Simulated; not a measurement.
# Cu5Er, PBE: a self-consistent calculation at fixed positions

Program: an electronic-structure code (development build), plane waves with its own PAW datasets. The cell is disordered. It was generated, and needn't be a real material.

## Input

Lengths are in Å, energies in eV and positions fractional. Keys for the starting density, mixing and convergence are left out.

```yaml
crystal:
  lattice:
    - [4.660117, -0.428974, -0.98367]
    - [0.160303, 3.571083, -0.372903]
    - [-1.053587, 0.392518, 5.571852]
  atoms:
    - { symbol: Cu, position: [0.545109, 0.059881, 0.800031] }
    - { symbol: Cu, position: [0.170536, 0.130525, 0.435288] }
    - { symbol: Cu, position: [0.71548, 0.06065, 0.471341] }
    - { symbol: Cu, position: [0.168236, 0.448444, 0.826139] }
    - { symbol: Cu, position: [0.41356, 0.542408, 0.27666] }
    - { symbol: Er, position: [0.841621, 0.600739, 0.114496] }
kpoints:
  mp_grid: { grid: [4, 5, 4], shift: [0.0, 0.5, 0.0] }
magnetization:
  spin_polarized: false
scf:
  occupations: { method: fermi_dirac }
  lower_state_search: "off"
hamiltonian:
  pseudopotentials: { kind: paw }
  xc: pbe
basis:
  ecutwfc: 420
```

## Result

- Free energy: -45208.6032 eV per cell, -7534.7672 eV per atom (its zero depends on the PAW datasets)
- Energy extrapolated to zero smearing: -45208.3076 eV per cell
- Valence electrons: 117
- k-points at the start of the run: 42
- Spin: not polarised

Electrons near each atom are the smooth valence density's integral over a sphere (radii in Å: Cu 1.40, Er 1.40). The spheres may overlap, only waves up to 11 Å⁻¹ are summed, and the values aren't ionic charges.

| Atom | Electrons |
|---|---|
| Cu 1 | 18.85 |
| Cu 2 | 19.03 |
| Cu 3 | 18.85 |
| Cu 4 | 18.53 |
| Cu 5 | 18.91 |
| Er 6 | 20.44 |

Long-wave Fourier components of the smooth valence density, as its integral over the cell times exp(-iG·r), in electrons:

| h k l | d, Å | Re | Im |
|---|---|---|---|
| 0 0 1 | 5.230 | -8.28 | -7.57 |
| 1 0 0 | 4.402 | -8.00 | -1.95 |
| 1 0 -1 | 4.292 | -2.23 | 7.39 |
| 0 1 0 | 3.587 | -3.17 | -14.4 |
| 0 1 -1 | 3.038 | -44.8 | 1.29 |
| 0 1 1 | 2.885 | -17.2 | 32.2 |
| 1 0 1 | 2.863 | 8.80 | 1.37 |
| 1 -1 0 | 2.843 | -0.44 | 17.1 |
| 1 0 -2 | 2.772 | -4.61 | 26.4 |
| 1 1 -1 | 2.756 | 0.37 | 24.4 |
| 1 -1 -1 | 2.749 | -1.93 | 15.2 |
| 1 1 0 | 2.723 | -22.7 | 17.3 |
| 0 0 2 | 2.615 | -7.85 | 25.1 |
| 2 0 -1 | 2.389 | -16.4 | 7.93 |

This state isn't known to be the ground state.
